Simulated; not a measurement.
# In2Ge4Pr4, PBE: a self-consistent calculation at fixed positions

Program: an electronic-structure code (development build), plane waves with its own PAW datasets. The cell is strained, with displaced atoms. It was generated, and needn't be a real material.

## Input

Lengths are in Å, energies in eV and positions fractional. Keys for the starting density, mixing and convergence are left out.

```yaml
crystal:
  lattice:
    - [7.472365, -0.005182, -0.004769]
    - [-0.005182, 7.554887, -0.031726]
    - [-0.002753, -0.01831, 4.29984]
  atoms:
    - { symbol: In, position: [0.996297, 0.004247, 0.005866] }
    - { symbol: In, position: [0.509219, 0.500825, 0.997732] }
    - { symbol: Ge, position: [0.375857, 0.884336, 0.007608] }
    - { symbol: Ge, position: [0.123004, 0.389686, 0.997045] }
    - { symbol: Ge, position: [0.616661, 0.119521, 0.01267] }
    - { symbol: Ge, position: [0.880607, 0.618926, 0.013534] }
    - { symbol: Pr, position: [0.18152, 0.682296, 0.503957] }
    - { symbol: Pr, position: [0.316376, 0.181138, 0.501961] }
    - { symbol: Pr, position: [0.824358, 0.326013, 0.503385] }
    - { symbol: Pr, position: [0.668679, 0.824028, 0.484109] }
kpoints:
  mp_grid: { grid: [3, 3, 4], shift: [0.0, 0.5, 0.5] }
magnetization:
  spin_polarized: false
scf:
  occupations: { method: fermi_dirac }
  lower_state_search: "off"
hamiltonian:
  pseudopotentials: { kind: paw }
  xc: pbe
basis:
  ecutwfc: 420
```

## Result

- Free energy: -56118.8148 eV per cell, -5611.8815 eV per atom (its zero depends on the PAW datasets)
- Energy extrapolated to zero smearing: -56117.9334 eV per cell
- Valence electrons: 134
- k-points at the start of the run: 18
- Spin: not polarised

Electrons near each atom are the smooth valence density's integral over a sphere (radii in Å: In 1.40, Ge 1.40, Pr 1.40). The spheres may overlap, only waves up to 11 Å⁻¹ are summed, and the values aren't ionic charges.

| Atom | Electrons |
|---|---|
| In 1 | 11.45 |
| In 2 | 11.46 |
| Ge 3 | 13.07 |
| Ge 4 | 13.06 |
| Ge 5 | 13.05 |
| Ge 6 | 13.06 |
| Pr 7 | 10.46 |
| Pr 8 | 10.45 |
| Pr 9 | 10.45 |
| Pr 10 | 10.45 |

Long-wave Fourier components of the smooth valence density, as its integral over the cell times exp(-iG·r), in electrons:

| h k l | d, Å | Re | Im |
|---|---|---|---|
| 0 1 0 | 7.555 | -0.38 | 0.14 |
| 1 0 0 | 7.472 | -0.37 | -0.36 |
| 1 -1 0 | 5.316 | -12.9 | -0.34 |
| 1 1 0 | 5.309 | -12.3 | -0.92 |
| 0 0 1 | 4.300 | 32.0 | -2.80 |
| 0 2 0 | 3.777 | 4.59 | 0.00 |
| 0 1 -1 | 3.751 | -1.45 | 1.41 |
| 2 0 0 | 3.736 | 2.34 | -1.08 |
| 1 0 -1 | 3.729 | -1.62 | 0.09 |
| 1 0 1 | 3.725 | 1.86 | 1.07 |
| 0 1 1 | 3.723 | 0.99 | -1.38 |
| 1 -2 0 | 3.373 | -9.45 | 0.99 |
| 1 2 0 | 3.369 | 10.8 | 0.08 |
| 1 1 -1 | 3.353 | -0.92 | -0.40 |

This state isn't known to be the ground state.
